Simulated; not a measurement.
# Cu2S2Fe2O2, r2SCAN: a self-consistent calculation at fixed positions

Program: an electronic-structure code (development build), plane waves with its own PAW datasets. The cell is strained, with displaced atoms. It was generated, and needn't be a real material.

## Input

Lengths are in Å, energies in eV and positions fractional. Keys for the starting density, mixing and convergence are left out.

```yaml
crystal:
  lattice:
    - [3.787967, -0.055446, -0.034574]
    - [-0.055446, 3.924502, -0.028424]
    - [-0.078206, -0.064294, 8.975959]
  atoms:
    - { symbol: Cu, position: [0.747446, 0.24977, 0.498969] }
    - { symbol: Cu, position: [0.24783, 0.747896, 0.497707] }
    - { symbol: S, position: [0.257454, 0.24753, 0.347047] }
    - { symbol: S, position: [0.751205, 0.758417, 0.657966] }
    - { symbol: Fe, position: [0.246394, 0.751576, 0.001776] }
    - { symbol: Fe, position: [0.753253, 0.260395, 0.00418] }
    - { symbol: O, position: [0.243323, 0.247806, 0.929655] }
    - { symbol: O, position: [0.744565, 0.750231, 0.074489] }
kpoints:
  mp_grid: { grid: [5, 5, 2], shift: [0.0, 0.0, 0.0] }
magnetization:
  spin_polarized: false
scf:
  occupations: { method: fermi_dirac, width: 0.0267 }
  lower_state_search: "off"
hamiltonian:
  pseudopotentials: { kind: paw }
  xc: r2scan
basis:
  ecutwfc: 500
```

## Result

- Free energy: -25177.6521 eV per cell, -3147.2065 eV per atom (its zero depends on the PAW datasets)
- Energy extrapolated to zero smearing: -25177.6367 eV per cell
- Valence electrons: 94
- k-points at the start of the run: 26
- Spin: not polarised

Electrons near each atom are the smooth valence density's integral over a sphere (radii in Å: Cu 1.40, S 1.32, Fe 1.40, O 0.95). The spheres may overlap, only waves up to 11 Å⁻¹ are summed, and the values aren't ionic charges.

| Atom | Electrons |
|---|---|
| Cu 1 | 18.63 |
| Cu 2 | 18.61 |
| S 3 | 5.30 |
| S 4 | 5.26 |
| Fe 5 | 15.67 |
| Fe 6 | 15.68 |
| O 7 | 5.61 |
| O 8 | 5.62 |

Long-wave Fourier components of the smooth valence density, as its integral over the cell times exp(-iG·r), in electrons:

| h k l | d, Å | Re | Im |
|---|---|---|---|
| 0 0 1 | 8.974 | -1.89 | -0.98 |
| 0 0 2 | 4.487 | 63.2 | -0.38 |
| 0 1 0 | 3.923 | -0.58 | 0.02 |
| 1 0 0 | 3.786 | 0.41 | 0.00 |
| 0 1 -1 | 3.614 | 0.73 | -0.09 |
| 0 1 1 | 3.575 | -1.82 | 0.22 |
| 1 0 -1 | 3.511 | 1.73 | -0.27 |
| 1 0 1 | 3.466 | -0.29 | 0.32 |
| 0 0 3 | 2.991 | 0.33 | -2.49 |
| 0 1 -2 | 2.975 | -12.0 | -0.28 |
| 0 1 2 | 2.932 | 10.1 | -0.30 |
| 1 0 -2 | 2.920 | -11.5 | -0.44 |
| 1 0 2 | 2.868 | 12.3 | -0.20 |
| 1 -1 0 | 2.765 | -36.8 | -0.83 |

This state isn't known to be the ground state.
